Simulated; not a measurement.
# La2O2I2, r2SCANh: a self-consistent calculation at fixed positions

Program: an electronic-structure code (development build), plane waves with its own PAW datasets. The cell is strained, with displaced atoms. It was generated, and needn't be a real material.

## Input

Lengths are in Å, energies in eV and positions fractional. Keys for the starting density, mixing and convergence are left out.

```yaml
crystal:
  lattice:
    - [4.270834, 0.075964, -0.001657]
    - [0.075964, 4.185781, 0.045287]
    - [-0.003648, 0.099733, 9.244314]
  atoms:
    - { symbol: La, position: [0.958787, 0.512999, 0.141932] }
    - { symbol: La, position: [0.517894, 0.009374, 0.874177] }
    - { symbol: O, position: [0.982658, 0.004234, 0.991394] }
    - { symbol: O, position: [0.503071, 0.480006, 0.008764] }
    - { symbol: I, position: [0.985605, 0.465513, 0.659821] }
    - { symbol: I, position: [0.485594, 0.013398, 0.340797] }
kpoints:
  mp_grid: { grid: [3, 3, 1], shift: [0, 0, 0] }
magnetization:
  spin_polarized: false
scf:
  occupations: { method: fermi_dirac }
hamiltonian:
  pseudopotentials: { kind: paw }
  xc: r2scanh
basis:
  ecutwfc: 500
```

## Result

The hybrid ran on the mesh above. Its free energy and density were then corrected to a 4×4×2 mesh, by adding the change that an r2SCAN run showed between the two meshes.

- Free energy: -28735.1440 eV per cell, -4789.1907 eV per atom (its zero depends on the PAW datasets)
- Valence electrons: 68
- k-points at the start of the run: 5
- Spin: not polarised

Electrons near each atom are the smooth valence density's integral over a sphere (radii in Å: La 1.40, O 0.95, I 1.40). The spheres may overlap, only waves up to 11 Å⁻¹ are summed, and the values aren't ionic charges.

| Atom | Electrons |
|---|---|
| La 1 | 8.10 |
| La 2 | 8.17 |
| O 3 | 5.72 |
| O 4 | 5.72 |
| I 5 | 15.14 |
| I 6 | 15.14 |

Long-wave Fourier components of the smooth valence density, as the integral over the cell of the density times exp(-iG·r), in electrons:

| h k l | d, Å | Re | Im |
|---|---|---|---|
| 0 0 1 | 9.243 | 7.33 | -0.57 |
| 0 0 2 | 4.621 | -1.75 | 0.15 |
| 1 0 0 | 4.269 | -0.20 | 3.01 |
| 0 1 0 | 4.183 | 0.32 | -4.53 |
| 1 0 -1 | 3.877 | 0.69 | -10.9 |
| 1 0 1 | 3.873 | -1.76 | 15.0 |
| 0 1 1 | 3.842 | 2.24 | -10.2 |
| 0 1 -1 | 3.780 | -1.58 | 12.6 |
| 1 0 -2 | 3.138 | -3.20 | 26.7 |
| 0 1 2 | 3.135 | 0.17 | 28.9 |
| 1 0 2 | 3.134 | 1.35 | -25.9 |
| 0 0 3 | 3.081 | 22.9 | 0.93 |
| 0 1 -2 | 3.068 | 1.55 | -27.1 |
| 1 1 0 | 3.043 | -18.7 | -2.30 |

This state isn't known to be the ground state.
